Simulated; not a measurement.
# NiHg2Cl6, HSE06: a self-consistent calculation at fixed positions

Program: an electronic-structure code (development build), plane waves with its own PAW datasets. The cell is a known structure type with other elements put in, then strained and with its atoms displaced. It was generated, and needn't be a real material.

## Input

Lengths are in Å, energies in eV and positions fractional. Keys for the starting density, mixing and convergence are left out.

```yaml
crystal:
  lattice:
    - [0.091164, 4.900245, 4.699737]
    - [4.955044, -0.015036, 4.805937]
    - [4.786217, 4.837619, 0.15379]
  atoms:
    - { symbol: Ni, position: [0.012162, 0.997231, 0.023405] }
    - { symbol: Hg, position: [0.22005, 0.245949, 0.263139] }
    - { symbol: Hg, position: [0.75292, 0.767882, 0.72837] }
    - { symbol: Cl, position: [0.73807, 0.220561, 0.266785] }
    - { symbol: Cl, position: [0.247272, 0.738612, 0.27709] }
    - { symbol: Cl, position: [0.199039, 0.761118, 0.791533] }
    - { symbol: Cl, position: [0.776932, 0.228401, 0.768244] }
    - { symbol: Cl, position: [0.2604, 0.242039, 0.741099] }
    - { symbol: Cl, position: [0.737699, 0.807225, 0.213184] }
kpoints:
  mp_grid: { grid: [2, 2, 2], shift: [0, 0, 0] }
magnetization:
  spin_polarized: false
scf:
  occupations: { method: fermi_dirac }
hamiltonian:
  pseudopotentials: { kind: paw }
  xc: hse06
basis:
  ecutwfc: 420
```

## Result

The hybrid ran on the mesh above. Its free energy and density were then corrected to a 4×3×4 mesh, by adding the change that a PBE run showed between the two meshes.

- Free energy: -39953.0339 eV per cell, -4439.2260 eV per atom (its zero depends on the PAW datasets)
- Valence electrons: 100
- k-points at the start of the run: 8
- Spin: not polarised

Electrons near each atom are the smooth valence density's integral over a sphere (radii in Å: Ni 1.38, Hg 1.40, Cl 1.28). The spheres may overlap, only waves up to 11 Å⁻¹ are summed, and the values aren't ionic charges.

| Atom | Electrons |
|---|---|
| Ni 1 | 17.69 |
| Hg 2 | 18.20 |
| Hg 3 | 18.20 |
| Cl 4 | 6.15 |
| Cl 5 | 6.12 |
| Cl 6 | 6.14 |
| Cl 7 | 6.11 |
| Cl 8 | 6.15 |
| Cl 9 | 6.17 |

Long-wave Fourier components of the smooth valence density, as its integral over the cell times exp(-iG·r), in electrons:

| h k l | d, Å | Re | Im |
|---|---|---|---|
| 0 1 0 | 5.643 | 22.8 | -0.07 |
| 1 1 1 | 5.622 | 15.7 | -3.44 |
| 1 0 0 | 5.474 | 21.2 | -0.77 |
| 0 0 1 | 5.380 | 13.8 | -2.41 |
| 1 0 1 | 4.876 | -6.27 | -3.10 |
| 0 1 1 | 4.819 | -5.95 | -0.72 |
| 1 1 0 | 4.671 | -5.72 | 2.24 |
| 1 -1 0 | 3.456 | 33.3 | 3.81 |
| 1 2 1 | 3.450 | 33.6 | -1.87 |
| 1 1 2 | 3.400 | 32.5 | 1.75 |
| 2 1 1 | 3.391 | 31.8 | 3.79 |
| 0 1 -1 | 3.355 | 33.0 | 2.63 |
| 1 0 -1 | 3.266 | 32.6 | 1.24 |
| 0 2 1 | 2.957 | 13.1 | -1.63 |

This state isn't known to be the ground state.
